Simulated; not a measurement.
# Cu2S2Br2, r2SCANh: a self-consistent calculation at fixed positions

Program: an electronic-structure code (development build), plane waves with its own PAW datasets. The cell is a known structure type with other elements put in, at an estimated volume. It was generated, and needn't be a real material.

## Input

Lengths are in Å, energies in eV and positions fractional. Keys for the starting density, mixing and convergence are left out.

```yaml
crystal:
  lattice:
    - [4.19649222, 0.0, 0.0]
    - [0.0, 3.57882681, 0.0]
    - [0.0, 0.0, 8.90378681]
  atoms:
    - { symbol: Cu, position: [0.0, 0.5, 0.08], spin: 1.0 }
    - { symbol: Cu, position: [0.5, 0.0, 0.92], spin: -1.0 }
    - { symbol: S, position: [0.0, 0.0, 0.95] }
    - { symbol: S, position: [0.5, 0.5, 0.05] }
    - { symbol: Br, position: [0.0, 0.0, 0.33] }
    - { symbol: Br, position: [0.5, 0.5, 0.67] }
kpoints:
  mp_grid: { grid: [3, 3, 1], shift: [0, 0, 0] }
magnetization:
  spin_polarized: true
scf:
  occupations: { method: fermi_dirac }
hamiltonian:
  pseudopotentials: { kind: paw }
  xc: r2scanh
basis:
  ecutwfc: 500
```

## Result

The hybrid ran on the mesh above. Its free energy and density were then corrected to a 4×5×2 mesh, by adding the change that an r2SCAN run showed between the two meshes.

- Free energy: -20655.6224 eV per cell, -3442.6037 eV per atom (its zero depends on the PAW datasets)
- Valence electrons: 64
- k-points at the start of the run: 4
- Spin: collinear
- Total spin moment of the cell: about 0.0 μB

Electrons near each atom are the smooth valence density's integral over a sphere (radii in Å: Cu 1.40, S 1.32, Br 1.40). The spheres may overlap, only waves up to 11 Å⁻¹ are summed, and the values aren't ionic charges. The spin moments are the program's own, from other spheres that don't overlap.

| Atom | Electrons | Spin moment, μB |
|---|---|---|
| Cu 1 | 19.47 | 0.02 |
| Cu 2 | 19.47 | -0.02 |
| S 3 | 5.80 | 0.03 |
| S 4 | 5.80 | -0.03 |
| Br 5 | 5.88 | -0.20 |
| Br 6 | 5.88 | 0.20 |

Long-wave Fourier components of the smooth valence density, as its integral over the cell times exp(-iG·r), in electrons:

| h k l | d, Å | Re | Im |
|---|---|---|---|
| 0 0 1 | 8.904 | 36.1 | 0.00 |
| 0 0 2 | 4.452 | 19.2 | 0.00 |
| 1 0 1 | 3.796 | 0.00 | -20.0 |
| 1 0 -1 | 3.796 | 0.00 | 20.0 |
| 0 1 1 | 3.321 | 0.00 | 10.4 |
| 0 1 -1 | 3.321 | 0.00 | -10.4 |
| 1 0 2 | 3.054 | 0.00 | -16.8 |
| 1 0 -2 | 3.054 | 0.00 | 16.8 |
| 0 0 3 | 2.968 | 10.5 | 0.00 |
| 0 1 2 | 2.789 | 0.00 | 30.4 |
| 0 1 -2 | 2.789 | 0.00 | -30.4 |
| 1 1 0 | 2.723 | -18.7 | 0.00 |
| 1 -1 0 | 2.723 | -18.7 | 0.00 |
| 1 1 1 | 2.604 | -21.9 | 0.00 |

This state isn't known to be the ground state.
